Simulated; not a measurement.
# ReO6Ba2Ca, a composed functional: a self-consistent calculation at fixed positions

Program: an electronic-structure code (development build), plane waves with its own PAW datasets. The cell is strained, with displaced atoms. It was generated, and needn't be a real material.

## Input

Lengths are in Å, energies in eV and positions fractional. Keys for the starting density, mixing and convergence are left out.

```yaml
crystal:
  lattice:
    - [0.035405, 3.992059, 4.085354]
    - [4.068033, 0.045299, 4.075459]
    - [4.137059, 4.05119, -0.023726]
  atoms:
    - { symbol: Re, position: [0.997024, 0.98734, 0.013046] }
    - { symbol: O, position: [0.769912, 0.240788, 0.231494] }
    - { symbol: O, position: [0.24111, 0.773635, 0.237655] }
    - { symbol: O, position: [0.239719, 0.754731, 0.774909] }
    - { symbol: O, position: [0.761731, 0.239017, 0.775547] }
    - { symbol: O, position: [0.235873, 0.233389, 0.769922] }
    - { symbol: O, position: [0.772856, 0.78521, 0.224327] }
    - { symbol: Ba, position: [0.240519, 0.248306, 0.239809] }
    - { symbol: Ba, position: [0.733145, 0.745317, 0.762755] }
    - { symbol: Ca, position: [0.498238, 0.494116, 0.50573] }
kpoints:
  mp_grid: { grid: [4, 4, 4], shift: [0.5, 0.0, 0.0] }
magnetization:
  spin_polarized: false
scf:
  occupations: { method: fermi_dirac }
  lower_state_search: "off"
hamiltonian:
  pseudopotentials: { kind: paw }
  xc: { exchange: { slater: 0.43, b88: 0.57 }, correlation: pbe }
basis:
  ecutwfc: 420
```

## Result

- Free energy: -27623.7749 eV per cell, -2762.3775 eV per atom (its zero depends on the PAW datasets)
- Energy extrapolated to zero smearing: -27623.7128 eV per cell
- Valence electrons: 81
- k-points at the start of the run: 32
- Spin: not polarised

Electrons near each atom are the smooth valence density's integral over a sphere (radii in Å: Re 1.40, O 0.95, Ba 1.40, Ca 1.40). The spheres may overlap, only waves up to 11 Å⁻¹ are summed, and the values aren't ionic charges.

| Atom | Electrons |
|---|---|
| Re 1 | 15.19 |
| O 2 | 5.72 |
| O 3 | 5.76 |
| O 4 | 5.72 |
| O 5 | 5.74 |
| O 6 | 5.71 |
| O 7 | 5.84 |
| Ba 8 | 7.41 |
| Ba 9 | 7.41 |
| Ca 10 | 9.21 |

Long-wave Fourier components of the smooth valence density, as the integral over the cell of the density times exp(-iG·r), in electrons:

| h k l | d, Å | Re | Im |
|---|---|---|---|
| 0 0 1 | 4.744 | 8.76 | -0.61 |
| 1 1 1 | 4.708 | 6.26 | -0.25 |
| 1 0 0 | 4.652 | 6.21 | -0.05 |
| 0 1 0 | 4.638 | 6.75 | 0.35 |
| 1 1 0 | 4.092 | 17.6 | 0.42 |
| 0 1 1 | 4.084 | 17.2 | -1.35 |
| 1 0 1 | 3.998 | 17.2 | -1.71 |
| 1 0 -1 | 2.902 | 11.3 | 2.38 |
| 1 1 2 | 2.894 | 11.2 | 1.10 |
| 1 2 1 | 2.879 | 11.1 | 1.84 |
| 0 1 -1 | 2.864 | 11.1 | 2.73 |
| 2 1 1 | 2.855 | 10.9 | 2.57 |
| 1 -1 0 | 2.821 | 10.5 | 0.17 |
| 0 1 2 | 2.482 | 0.56 | -0.45 |

This state isn't known to be the ground state.
